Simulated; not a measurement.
# YbSi2Pt2, r2SCAN: a self-consistent calculation at fixed positions

Program: an electronic-structure code (development build), plane waves with its own PAW datasets. The cell is a known structure type with other elements put in, at an estimated volume. It was generated, and needn't be a real material.

## Input

Lengths are in Å, energies in eV and positions fractional. Keys for the starting density, mixing and convergence are left out.

```yaml
crystal:
  lattice:
    - [0.0, 4.0560966, 0.0]
    - [4.0560966, 0.0, 0.0]
    - [2.0280483, 2.0280483, -4.80753339]
  atoms:
    - { symbol: Yb, position: [0.0, 0.0, 0.0] }
    - { symbol: Si, position: [0.375, 0.375, 0.25] }
    - { symbol: Si, position: [0.625, 0.625, 0.75] }
    - { symbol: Pt, position: [0.75, 0.25, 0.5] }
    - { symbol: Pt, position: [0.25, 0.75, 0.5] }
kpoints:
  mp_grid: { grid: [5, 5, 4], shift: [0.5, 0.5, 0.0] }
magnetization:
  spin_polarized: false
scf:
  occupations: { method: fermi_dirac, width: 0.0154 }
  lower_state_search: standard
hamiltonian:
  pseudopotentials: { kind: paw }
  xc: r2scan
basis:
  ecutwfc: 500
```

## Result

- Free energy: -40162.2486 eV per cell, -8032.4497 eV per atom (its zero depends on the PAW datasets)
- Energy extrapolated to zero smearing: -40162.2461 eV per cell
- Valence electrons: 68
- k-points at the start of the run: 33
- Spin: not polarised

Electrons near each atom are the smooth valence density's integral over a sphere (radii in Å: Yb 1.40, Si 1.40, Pt 1.40). The spheres may overlap, only waves up to 11 Å⁻¹ are summed, and the values aren't ionic charges.

| Atom | Electrons |
|---|---|
| Yb 1 | 22.11 |
| Si 2 | 4.17 |
| Si 3 | 4.17 |
| Pt 4 | 17.51 |
| Pt 5 | 17.51 |

Long-wave Fourier components of the smooth valence density, as its integral over the cell times exp(-iG·r), in electrons:

| h k l | d, Å | Re | Im |
|---|---|---|---|
| 0 0 1 | 4.808 | -8.96 | 0.00 |
| 0 1 0 | 3.737 | 15.9 | 0.00 |
| 0 1 1 | 3.737 | 15.9 | 0.00 |
| 1 0 0 | 3.737 | 15.9 | 0.00 |
| 1 0 1 | 3.737 | 15.9 | 0.00 |
| 1 1 1 | 2.868 | -3.05 | 0.00 |
| 1 -1 0 | 2.868 | -3.04 | 0.00 |
| 0 1 2 | 2.515 | 15.4 | 0.00 |
| 0 1 -1 | 2.515 | 15.4 | 0.00 |
| 1 0 2 | 2.515 | 15.4 | 0.00 |
| 1 0 -1 | 2.515 | 15.4 | 0.00 |
| 1 1 0 | 2.463 | 31.9 | 0.00 |
| 1 1 2 | 2.463 | 31.9 | 0.00 |
| 1 -1 1 | 2.463 | 31.9 | 0.00 |

This state isn't known to be the ground state.
